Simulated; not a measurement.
# Y2Mn2F6, PBEsol +U: a self-consistent calculation at fixed positions

Program: an electronic-structure code (development build), plane waves with its own PAW datasets. The cell is a known structure type with other elements put in, then strained and with its atoms displaced. It was generated, and needn't be a real material.

## Input

Lengths are in Å, energies in eV and positions fractional. Keys for the starting density, mixing and convergence are left out.

```yaml
crystal:
  lattice:
    - [1.848076, 3.227953, -0.00948]
    - [-3.65138, -0.025855, 0.006204]
    - [-0.019404, -0.023034, 11.753938]
  atoms:
    - { symbol: "Y", position: [0.993363, 0.982652, 0.001852] }
    - { symbol: "Y", position: [0.001832, 0.994317, 0.501053] }
    - { symbol: Mn, position: [0.681433, 0.334084, 0.250899], spin: 4.5 }
    - { symbol: Mn, position: [0.33821, 0.665104, 0.749054], spin: -4.5 }
    - { symbol: F, position: [0.997777, 0.997868, 0.251672] }
    - { symbol: F, position: [0.993616, 0.996718, 0.750516] }
    - { symbol: F, position: [0.665225, 0.33963, 0.086402] }
    - { symbol: F, position: [0.335731, 0.663838, 0.584591] }
    - { symbol: F, position: [0.673176, 0.334378, 0.4112] }
    - { symbol: F, position: [0.341451, 0.661522, 0.912087] }
kpoints:
  mp_grid: { grid: [6, 6, 2], shift: [0.5, 0.5, 0.5] }
magnetization:
  spin_polarized: true
scf:
  occupations: { method: fermi_dirac, width: 0.0919 }
hamiltonian:
  pseudopotentials: { kind: paw }
  xc: pbesol
  hubbard:
    projectors: all-electron-ortho-atomic
    sites: [{ species: Mn, l: d, u_eff: 4.97 }]
    double_counting: amf
basis:
  ecutwfc: 420
```

## Result

- Free energy: -20139.0834 eV per cell, -2013.9083 eV per atom (its zero depends on the PAW datasets)
- Energy extrapolated to zero smearing: -20139.0230 eV per cell
- Valence electrons: 94
- k-points at the start of the run: 36
- Spin: collinear
- Total spin moment of the cell: about 0.0 μB

Electrons near each atom are the smooth valence density's integral over a sphere (radii in Å: Y 1.40, Mn 1.40, F 0.96). The spheres may overlap, only waves up to 11 Å⁻¹ are summed, and the values aren't ionic charges. The spin moments are the program's own, from other spheres that don't overlap.

| Atom | Electrons | Spin moment, μB |
|---|---|---|
| Y 1 | 8.95 | 0.00 |
| Y 2 | 8.95 | -0.01 |
| Mn 3 | 14.61 | 0.69 |
| Mn 4 | 14.55 | -0.69 |
| F 5 | 6.71 | 0.01 |
| F 6 | 6.71 | -0.01 |
| F 7 | 6.78 | 0.00 |
| F 8 | 6.78 | 0.00 |
| F 9 | 6.78 | 0.00 |
| F 10 | 6.77 | 0.00 |

Long-wave Fourier components of the smooth valence density, as its integral over the cell times exp(-iG·r), in electrons:

| h k l | d, Å | Re | Im |
|---|---|---|---|
| 0 0 1 | 11.754 | -0.24 | -0.15 |
| 0 0 2 | 5.877 | -10.5 | 0.04 |
| 0 0 3 | 3.918 | 0.44 | -0.08 |
| 1 0 0 | 3.215 | 0.95 | 1.40 |
| 1 -1 0 | 3.194 | 0.64 | 0.45 |
| 0 1 0 | 3.156 | -0.26 | 0.98 |
| 1 0 -1 | 3.104 | -28.4 | 1.70 |
| 1 0 1 | 3.098 | 27.8 | -1.03 |
| 1 -1 -1 | 3.086 | 28.5 | -1.70 |
| 1 -1 1 | 3.079 | -27.4 | 1.15 |
| 0 1 1 | 3.049 | -27.8 | 0.31 |
| 0 1 -1 | 3.047 | 27.4 | 0.43 |
| 0 0 4 | 2.938 | 29.1 | -1.13 |
| 1 0 -2 | 2.825 | 4.22 | -0.71 |

This state isn't known to be the ground state.
